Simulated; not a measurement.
# Ir3LaB, HSE06: a self-consistent calculation at fixed positions

Program: an electronic-structure code (development build), plane waves with its own PAW datasets. The cell is a known structure type with other elements put in, then strained and with its atoms displaced. It was generated, and needn't be a real material.

## Input

Lengths are in Å, energies in eV and positions fractional. Keys for the starting density, mixing and convergence are left out.

```yaml
crystal:
  lattice:
    - [4.360986, -0.006654, -0.005056]
    - [-0.006654, 4.385051, -0.032545]
    - [-0.005056, -0.032545, 4.378728]
  atoms:
    - { symbol: Ir, position: [0.990077, 0.566411, 0.495584] }
    - { symbol: Ir, position: [0.458244, 0.99223, 0.496373] }
    - { symbol: Ir, position: [0.542068, 0.45005, 0.982317] }
    - { symbol: La, position: [0.01697, 0.034999, 0.001126] }
    - { symbol: B, position: [0.450009, 0.521397, 0.426283] }
kpoints:
  mp_grid: { grid: [3, 3, 3], shift: [0, 0, 0] }
magnetization:
  spin_polarized: false
scf:
  occupations: { method: fermi_dirac }
hamiltonian:
  pseudopotentials: { kind: paw }
  xc: hse06
basis:
  ecutwfc: 420
```

## Result

The hybrid ran on the mesh above. Its free energy and density were then corrected to a 4×4×4 mesh, by adding the change that a PBE run showed between the two meshes.

- Free energy: -42222.9322 eV per cell, -8444.5864 eV per atom (its zero depends on the PAW datasets)
- Valence electrons: 65
- k-points at the start of the run: 14
- Spin: not polarised

Electrons near each atom are the smooth valence density's integral over a sphere (radii in Å: Ir 1.40, La 1.40, B 1.15). The spheres may overlap, only waves up to 11 Å⁻¹ are summed, and the values aren't ionic charges.

| Atom | Electrons |
|---|---|
| Ir 1 | 16.06 |
| Ir 2 | 16.04 |
| Ir 3 | 16.09 |
| La 4 | 8.36 |
| B 5 | 3.34 |

Long-wave Fourier components of the smooth valence density, as its integral over the cell times exp(-iG·r), in electrons:

| h k l | d, Å | Re | Im |
|---|---|---|---|
| 0 1 0 | 4.385 | -6.91 | 0.74 |
| 0 0 1 | 4.378 | -8.35 | -0.20 |
| 1 0 0 | 4.361 | -7.55 | -0.51 |
| 0 1 -1 | 3.122 | -5.88 | -8.63 |
| 1 -1 0 | 3.097 | -5.17 | -11.4 |
| 1 0 -1 | 3.093 | -4.34 | 5.23 |
| 1 1 0 | 3.087 | -3.80 | -0.15 |
| 1 0 1 | 3.086 | -5.47 | 4.13 |
| 0 1 1 | 3.075 | -4.72 | -9.32 |
| 1 -1 1 | 2.539 | 24.8 | 1.63 |
| 1 1 -1 | 2.538 | 25.5 | -1.80 |
| 1 -1 -1 | 2.518 | 23.4 | 0.23 |
| 1 1 1 | 2.509 | 25.2 | -0.16 |
| 0 2 0 | 2.192 | 18.8 | -1.32 |

This state isn't known to be the ground state.
